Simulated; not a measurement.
# S10Sb2, a composed functional: a self-consistent calculation at fixed positions

Program: an electronic-structure code (development build), plane waves with its own PAW datasets. The cell is a known structure type with other elements put in, at an estimated volume. It was generated, and needn't be a real material.

## Input

Lengths are in Å, energies in eV and positions fractional. Keys for the starting density, mixing and convergence are left out.

```yaml
crystal:
  lattice:
    - [3.468988, 6.008461, 0.0]
    - [-3.468988, 6.008461, 0.0]
    - [0.0, 0.0, 7.711]
  atoms:
    - { symbol: S, position: [0.3333, 0.3334, 0.9853] }
    - { symbol: S, position: [0.6666, 0.6667, 0.4853] }
    - { symbol: S, position: [0.3333, 0.3334, 0.5147] }
    - { symbol: S, position: [0.6667, 0.6667, 0.0147] }
    - { symbol: S, position: [0.1681, 0.1681, 0.25] }
    - { symbol: S, position: [0.8319, 0.3362, 0.75] }
    - { symbol: S, position: [0.6638, 0.1681, 0.25] }
    - { symbol: S, position: [0.8319, 0.8319, 0.75] }
    - { symbol: S, position: [0.1681, 0.6638, 0.25] }
    - { symbol: S, position: [0.3362, 0.8319, 0.75] }
    - { symbol: Sb, position: [0.3333, 0.3334, 0.25] }
    - { symbol: Sb, position: [0.6666, 0.6667, 0.75] }
kpoints:
  mp_grid: { grid: [3, 3, 3], shift: [0.0, 0.0, 0.5] }
magnetization:
  spin_polarized: false
scf:
  occupations: { method: gaussian, width: 0.0348 }
  lower_state_search: "off"
hamiltonian:
  pseudopotentials: { kind: paw }
  xc: { exchange: { b88: 0.53, rpw86: 0.47 }, correlation: lda }
basis:
  ecutwfc: 420
```

## Result

- Free energy: -22397.1602 eV per cell, -1866.4300 eV per atom (its zero depends on the PAW datasets)
- Energy extrapolated to zero smearing: -22397.1527 eV per cell
- Valence electrons: 90
- k-points at the start of the run: 14
- Spin: not polarised

Electrons near each atom are the smooth valence density's integral over a sphere (radii in Å: S 1.32, Sb 1.40). The spheres may overlap, only waves up to 11 Å⁻¹ are summed, and the values aren't ionic charges.

| Atom | Electrons |
|---|---|
| S 1 | 5.44 |
| S 2 | 5.44 |
| S 3 | 5.44 |
| S 4 | 5.44 |
| S 5 | 5.60 |
| S 6 | 5.59 |
| S 7 | 5.59 |
| S 8 | 5.60 |
| S 9 | 5.60 |
| S 10 | 5.60 |
| Sb 11 | 15.42 |
| Sb 12 | 15.42 |

Long-wave Fourier components of the smooth valence density, as its integral over the cell times exp(-iG·r), in electrons:

| h k l | d, Å | Re | Im |
|---|---|---|---|
| 0 1 0 | 6.008 | -17.9 | 0.01 |
| 1 0 0 | 6.008 | -17.8 | -0.01 |
| 1 1 0 | 6.008 | -17.8 | 0.00 |
| 0 1 1 | 4.739 | -26.4 | 0.01 |
| 0 1 -1 | 4.739 | 26.4 | -0.01 |
| 1 0 1 | 4.739 | -26.4 | 0.00 |
| 1 0 -1 | 4.739 | 26.4 | 0.01 |
| 1 1 1 | 4.739 | 26.4 | 0.00 |
| 1 1 -1 | 4.739 | -26.4 | 0.00 |
| 0 0 2 | 3.856 | -29.0 | 0.00 |
| 1 -1 0 | 3.469 | 25.7 | 0.02 |
| 1 2 0 | 3.469 | 25.7 | -0.01 |
| 2 1 0 | 3.469 | 25.7 | 0.01 |
| 0 1 2 | 3.245 | 0.96 | 0.00 |

This state isn't known to be the ground state.
